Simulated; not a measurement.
# Ag2SnLi, a composed functional: a self-consistent calculation at fixed positions

Program: an electronic-structure code (development build), plane waves with its own PAW datasets. The cell matches entry 7204711 of the Crystallography Open Database, at 1.044 times its volume per atom.

## Input

Lengths are in Å, energies in eV and positions fractional. Keys for the starting density, mixing and convergence are left out.

```yaml
crystal:
  lattice:
    - [0.0, 3.34423613, 3.34423613]
    - [3.34423613, 0.0, 3.34423613]
    - [3.34423613, 3.34423613, 0.0]
  atoms:
    - { symbol: Ag, position: [0.25, 0.25, 0.25] }
    - { symbol: Ag, position: [0.75, 0.75, 0.75] }
    - { symbol: Sn, position: [0.5, 0.5, 0.5] }
    - { symbol: Li, position: [0.0, 0.0, 0.0] }
kpoints:
  mp_grid: { grid: [5, 5, 5], shift: [0.0, 0.0, 0.0] }
magnetization:
  spin_polarized: false
scf:
  occupations: { method: fermi_dirac }
  lower_state_search: "off"
hamiltonian:
  pseudopotentials: { kind: paw }
  xc:
    exchange: { pbe: { weight: 1.0, kappa: 1.001, mu: 0.2471 } }
    correlation: lyp
basis:
  ecutwfc: 420
```

## Result

- Free energy: -21478.9339 eV per cell, -5369.7335 eV per atom (its zero depends on the PAW datasets)
- Energy extrapolated to zero smearing: -21478.9167 eV per cell
- Valence electrons: 55
- k-points at the start of the run: 10
- Spin: not polarised

Electrons near each atom are the smooth valence density's integral over a sphere (radii in Å: Ag 1.40, Sn 1.40, Li 1.40). The spheres may overlap, only waves up to 11 Å⁻¹ are summed, and the values aren't ionic charges.

| Atom | Electrons |
|---|---|
| Ag 1 | 18.08 |
| Ag 2 | 18.08 |
| Sn 3 | 12.31 |
| Li 4 | 2.63 |

Long-wave Fourier components of the smooth valence density, as its integral over the cell times exp(-iG·r), in electrons:

| h k l | d, Å | Re | Im |
|---|---|---|---|
| 0 0 1 | 3.862 | -7.73 | 0.00 |
| 0 1 0 | 3.862 | -7.73 | 0.00 |
| 1 0 0 | 3.862 | -7.73 | 0.00 |
| 1 1 1 | 3.862 | -7.73 | 0.00 |
| 0 1 1 | 3.344 | -16.3 | 0.00 |
| 1 0 1 | 3.344 | -16.3 | 0.00 |
| 1 1 0 | 3.344 | -16.3 | 0.00 |
| 0 1 -1 | 2.365 | 28.4 | 0.00 |
| 1 0 -1 | 2.365 | 28.4 | 0.00 |
| 1 1 2 | 2.365 | 28.4 | 0.00 |
| 1 2 1 | 2.365 | 28.4 | 0.00 |
| 1 -1 0 | 2.365 | 28.4 | 0.00 |
| 2 1 1 | 2.365 | 28.4 | 0.00 |
| 0 1 2 | 2.017 | -3.76 | 0.00 |

This state isn't known to be the ground state.
